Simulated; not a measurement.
# Yb4Mg4Au4, r2SCAN: a self-consistent calculation at fixed positions

Program: an electronic-structure code (development build), plane waves with its own PAW datasets. The cell is a known structure type with other elements put in, then strained and with its atoms displaced. It was generated, and needn't be a real material.

## Input

Lengths are in Å, energies in eV and positions fractional. Keys for the starting density, mixing and convergence are left out.

```yaml
crystal:
  lattice:
    - [7.634577, 0.005964, 0.006147]
    - [0.00347, 4.448249, 0.001112]
    - [0.007168, 0.002229, 8.917738]
  atoms:
    - { symbol: Yb, position: [0.017655, 0.275854, 0.657987] }
    - { symbol: Yb, position: [0.474934, 0.713344, 0.175306] }
    - { symbol: Yb, position: [0.525664, 0.274043, 0.83368] }
    - { symbol: Yb, position: [0.971341, 0.757228, 0.313659] }
    - { symbol: Mg, position: [0.114648, 0.264377, 0.038185] }
    - { symbol: Mg, position: [0.382572, 0.721246, 0.544719] }
    - { symbol: Mg, position: [0.615694, 0.244021, 0.466209] }
    - { symbol: Mg, position: [0.841085, 0.758568, 0.943522] }
    - { symbol: Au, position: [0.27061, 0.268781, 0.370939] }
    - { symbol: Au, position: [0.237299, 0.719094, 0.883224] }
    - { symbol: Au, position: [0.749566, 0.22628, 0.119403] }
    - { symbol: Au, position: [0.75536, 0.771312, 0.632496] }
kpoints:
  mp_grid: { grid: [3, 4, 2], shift: [0.0, 0.5, 0.5] }
magnetization:
  spin_polarized: false
scf:
  occupations: { method: fermi_dirac }
  lower_state_search: standard
hamiltonian:
  pseudopotentials: { kind: paw }
  xc: r2scan
basis:
  ecutwfc: 500
```

## Result

- Free energy: -115590.6443 eV per cell, -9632.5537 eV per atom (its zero depends on the PAW datasets)
- Energy extrapolated to zero smearing: -115590.3882 eV per cell
- Valence electrons: 212
- k-points at the start of the run: 12
- Spin: not polarised

Electrons near each atom are the smooth valence density's integral over a sphere (radii in Å: Yb 1.40, Mg 1.40, Au 1.40). The spheres may overlap, only waves up to 11 Å⁻¹ are summed, and the values aren't ionic charges.

| Atom | Electrons |
|---|---|
| Yb 1 | 21.95 |
| Yb 2 | 21.95 |
| Yb 3 | 21.95 |
| Yb 4 | 21.92 |
| Mg 5 | 8.93 |
| Mg 6 | 8.92 |
| Mg 7 | 8.93 |
| Mg 8 | 8.94 |
| Au 9 | 17.89 |
| Au 10 | 17.87 |
| Au 11 | 17.90 |
| Au 12 | 17.89 |

Long-wave Fourier components of the smooth valence density, as its integral over the cell times exp(-iG·r), in electrons:

| h k l | d, Å | Re | Im |
|---|---|---|---|
| 0 0 1 | 8.918 | 2.16 | -0.79 |
| 1 0 0 | 7.635 | -2.07 | 3.42 |
| 1 0 1 | 5.804 | -17.2 | 2.87 |
| 1 0 -1 | 5.795 | -10.5 | -0.26 |
| 0 0 2 | 4.459 | -14.5 | -2.10 |
| 0 1 0 | 4.448 | -11.7 | -0.31 |
| 0 1 1 | 3.981 | 15.0 | -0.65 |
| 0 1 -1 | 3.980 | -18.8 | 4.90 |
| 1 0 2 | 3.853 | 33.3 | -6.97 |
| 1 0 -2 | 3.848 | -37.1 | 3.73 |
| 1 1 0 | 3.846 | 4.35 | 13.3 |
| 1 -1 0 | 3.841 | 6.41 | 8.81 |
| 2 0 0 | 3.817 | 14.6 | 3.96 |
| 1 1 1 | 3.533 | 25.3 | -2.28 |

This state isn't known to be the ground state.
